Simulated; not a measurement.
# Si2SrPd2, r2SCANh: a self-consistent calculation at fixed positions

Program: an electronic-structure code (development build), plane waves with its own PAW datasets. The cell matches entry 1538944 of the Crystallography Open Database, at 0.981 times its volume per atom.

## Input

Lengths are in Å, energies in eV and positions fractional. Keys for the starting density, mixing and convergence are left out.

```yaml
crystal:
  lattice:
    - [-2.14088426, 2.14088426, 4.90565498]
    - [2.14088426, -2.14088426, 4.90565498]
    - [2.14088426, 2.14088426, -4.90565498]
  atoms:
    - { symbol: Si, position: [0.375, 0.375, 0.0] }
    - { symbol: Si, position: [0.625, 0.625, 0.0] }
    - { symbol: Sr, position: [0.0, 0.0, 0.0] }
    - { symbol: Pd, position: [0.75, 0.25, 0.5] }
    - { symbol: Pd, position: [0.25, 0.75, 0.5] }
kpoints:
  mp_grid: { grid: [3, 3, 4], shift: [0, 0, 0] }
magnetization:
  spin_polarized: false
scf:
  occupations: { method: fermi_dirac }
hamiltonian:
  pseudopotentials: { kind: paw }
  xc: r2scanh
basis:
  ecutwfc: 500
```

## Result

The hybrid ran on the mesh above. Its free energy and density were then corrected to a 5×5×6 mesh, by adding the change that an r2SCAN run showed between the two meshes.

- Free energy: -18807.4476 eV per cell, -3761.4895 eV per atom (its zero depends on the PAW datasets)
- Valence electrons: 54
- k-points at the start of the run: 14
- Spin: not polarised

Electrons near each atom are the smooth valence density's integral over a sphere (radii in Å: Si 1.40, Sr 1.40, Pd 1.40). The spheres may overlap, only waves up to 11 Å⁻¹ are summed, and the values aren't ionic charges.

| Atom | Electrons |
|---|---|
| Si 1 | 3.57 |
| Si 2 | 3.57 |
| Sr 3 | 8.11 |
| Pd 4 | 17.55 |
| Pd 5 | 17.55 |

Long-wave Fourier components of the smooth valence density, as its integral over the cell times exp(-iG·r), in electrons:

| h k l | d, Å | Re | Im |
|---|---|---|---|
| 1 1 -1 | 4.906 | -23.2 | 0.00 |
| 0 1 0 | 3.924 | 3.37 | 0.00 |
| 0 1 -1 | 3.924 | 3.38 | 0.00 |
| 1 0 0 | 3.924 | 3.37 | 0.00 |
| 1 0 -1 | 3.924 | 3.38 | 0.00 |
| 0 0 1 | 3.028 | -16.7 | 0.00 |
| 1 -1 0 | 3.028 | -16.7 | 0.00 |
| 1 2 -2 | 2.599 | 4.66 | 0.00 |
| 1 2 -1 | 2.599 | 4.66 | 0.00 |
| 2 1 -2 | 2.599 | 4.66 | 0.00 |
| 2 1 -1 | 2.599 | 4.66 | 0.00 |
| 0 2 -1 | 2.576 | 24.1 | 0.00 |
| 1 1 0 | 2.576 | 24.1 | 0.00 |
| 1 1 -2 | 2.576 | 24.1 | 0.00 |

This state isn't known to be the ground state.
